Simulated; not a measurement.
# Hg6Yb2, PBE +U: a self-consistent calculation at fixed positions

Program: an electronic-structure code (development build), plane waves with its own PAW datasets. The cell is a known structure type with other elements put in, at an estimated volume. It was generated, and needn't be a real material.

## Input

Lengths are in Å, energies in eV and positions fractional. Keys for the starting density, mixing and convergence are left out.

```yaml
crystal:
  lattice:
    - [6.41703625, 0.0, 0.0]
    - [-3.20851862, 5.55732072, 0.0]
    - [0.0, 0.0, 4.79791639]
  atoms:
    - { symbol: Hg, position: [0.833, 0.666, 0.25] }
    - { symbol: Hg, position: [0.167, 0.833, 0.75] }
    - { symbol: Hg, position: [0.334, 0.167, 0.25] }
    - { symbol: Hg, position: [0.167, 0.334, 0.75] }
    - { symbol: Hg, position: [0.833, 0.167, 0.25] }
    - { symbol: Hg, position: [0.666, 0.833, 0.75] }
    - { symbol: Yb, position: [0.3333, 0.6667, 0.25] }
    - { symbol: Yb, position: [0.6666, 0.3333, 0.75] }
kpoints:
  mp_grid: { grid: [3, 3, 4], shift: [0.0, 0.0, 0.0] }
magnetization:
  spin_polarized: true
scf:
  occupations: { method: fermi_dirac }
hamiltonian:
  pseudopotentials: { kind: paw }
  xc: pbe
  hubbard:
    projectors: all-electron-ortho-atomic
    sites: [{ species: Yb, l: f, u: 7.1, j: 0.94 }]
basis:
  ecutwfc: 420
```

## Result

- Free energy: -110472.1480 eV per cell, -13809.0185 eV per atom (its zero depends on the PAW datasets)
- Energy extrapolated to zero smearing: -110472.0782 eV per cell
- Valence electrons: 168
- k-points at the start of the run: 12
- Spin: collinear, with every site's spin moment under 0.01 μB

Electrons near each atom are the smooth valence density's integral over a sphere (radii in Å: Hg 1.40, Yb 1.40). The spheres may overlap, only waves up to 11 Å⁻¹ are summed, and the values aren't ionic charges.

| Atom | Electrons |
|---|---|
| Hg 1 | 18.68 |
| Hg 2 | 18.69 |
| Hg 3 | 18.69 |
| Hg 4 | 18.68 |
| Hg 5 | 18.69 |
| Hg 6 | 18.69 |
| Yb 7 | 22.22 |
| Yb 8 | 22.22 |

Long-wave Fourier components of the smooth valence density, as its integral over the cell times exp(-iG·r), in electrons:

| h k l | d, Å | Re | Im |
|---|---|---|---|
| 0 1 0 | 5.557 | -4.12 | 0.00 |
| 1 0 0 | 5.557 | -4.13 | -0.01 |
| 1 -1 0 | 5.557 | -4.13 | -0.01 |
| 0 1 1 | 3.632 | 6.61 | 0.00 |
| 0 1 -1 | 3.632 | -6.61 | 0.00 |
| 1 0 1 | 3.632 | -6.60 | -0.01 |
| 1 0 -1 | 3.632 | 6.60 | 0.01 |
| 1 -1 1 | 3.632 | 6.60 | 0.01 |
| 1 -1 -1 | 3.632 | -6.60 | -0.01 |
| 1 1 0 | 3.208 | 7.91 | 0.01 |
| 1 -2 0 | 3.208 | 7.91 | 0.01 |
| 2 -1 0 | 3.208 | 7.91 | 0.02 |
| 0 2 0 | 2.779 | -50.7 | 0.00 |
| 2 0 0 | 2.779 | -50.7 | -0.01 |

This state isn't known to be the ground state.
